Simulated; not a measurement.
# Cs2FeF6Na, ωPBEh: a self-consistent calculation at fixed positions

Program: an electronic-structure code (development build), plane waves with its own PAW datasets. The cell is strained, with displaced atoms. It was generated, and needn't be a real material.

## Input

Lengths are in Å, energies in eV and positions fractional. Keys for the starting density, mixing and convergence are left out.

```yaml
crystal:
  lattice:
    - [0.004979, 4.299414, 4.244301]
    - [4.20222, -0.009485, 4.258765]
    - [4.235493, 4.34715, -0.042757]
  atoms:
    - { symbol: Cs, position: [0.27703, 0.208835, 0.257665] }
    - { symbol: Cs, position: [0.708516, 0.756268, 0.769225] }
    - { symbol: Fe, position: [0.004574, 0.971286, 0.031322] }
    - { symbol: F, position: [0.764238, 0.23799, 0.233838] }
    - { symbol: F, position: [0.223351, 0.75938, 0.22308] }
    - { symbol: F, position: [0.216285, 0.805385, 0.752052] }
    - { symbol: F, position: [0.811307, 0.246574, 0.752637] }
    - { symbol: F, position: [0.203106, 0.227289, 0.798349] }
    - { symbol: F, position: [0.755178, 0.803325, 0.205115] }
    - { symbol: Na, position: [0.524804, 0.488874, 0.464452] }
kpoints:
  mp_grid: { grid: [2, 2, 2], shift: [0, 0, 0] }
magnetization:
  spin_polarized: false
scf:
  occupations: { method: fermi_dirac }
hamiltonian:
  pseudopotentials: { kind: paw }
  xc: wpbeh
basis:
  ecutwfc: 420
```

## Result

The hybrid ran on the mesh above. Its free energy and density were then corrected to a 4×4×4 mesh, by adding the change that a PBE run showed between the two meshes.

- Free energy: -22167.9098 eV per cell, -2216.7910 eV per atom (its zero depends on the PAW datasets)
- Valence electrons: 85
- k-points at the start of the run: 8
- Spin: not polarised

Electrons near each atom are the smooth valence density's integral over a sphere (radii in Å: Cs 1.40, Fe 1.40, F 0.96, Na 1.40). The spheres may overlap, only waves up to 11 Å⁻¹ are summed, and the values aren't ionic charges.

| Atom | Electrons |
|---|---|
| Cs 1 | 6.74 |
| Cs 2 | 6.73 |
| Fe 3 | 16.62 |
| F 4 | 6.75 |
| F 5 | 6.79 |
| F 6 | 6.74 |
| F 7 | 6.72 |
| F 8 | 6.73 |
| F 9 | 6.78 |
| Na 10 | 8.41 |

Long-wave Fourier components of the smooth valence density, as the integral over the cell of the density times exp(-iG·r), in electrons:

| h k l | d, Å | Re | Im |
|---|---|---|---|
| 0 0 1 | 4.980 | 11.9 | -4.20 |
| 0 1 0 | 4.928 | 13.6 | 1.24 |
| 1 1 1 | 4.914 | 13.4 | -1.85 |
| 1 0 0 | 4.907 | 11.1 | 0.75 |
| 1 0 1 | 4.328 | 23.3 | 1.20 |
| 1 1 0 | 4.273 | 23.4 | -3.17 |
| 0 1 1 | 4.216 | 23.1 | 2.20 |
| 0 1 -1 | 3.061 | 13.5 | 4.22 |
| 1 1 2 | 3.033 | 13.0 | -0.67 |
| 2 1 1 | 3.021 | 15.2 | -0.13 |
| 1 0 -1 | 3.011 | 13.0 | -3.47 |
| 1 -1 0 | 3.007 | 13.1 | -2.80 |
| 1 2 1 | 2.991 | 13.3 | 5.68 |
| 1 0 2 | 2.618 | 3.23 | -5.95 |

This state isn't known to be the ground state. Spin polarisation was switched off, and a magnetic state may lie much lower.
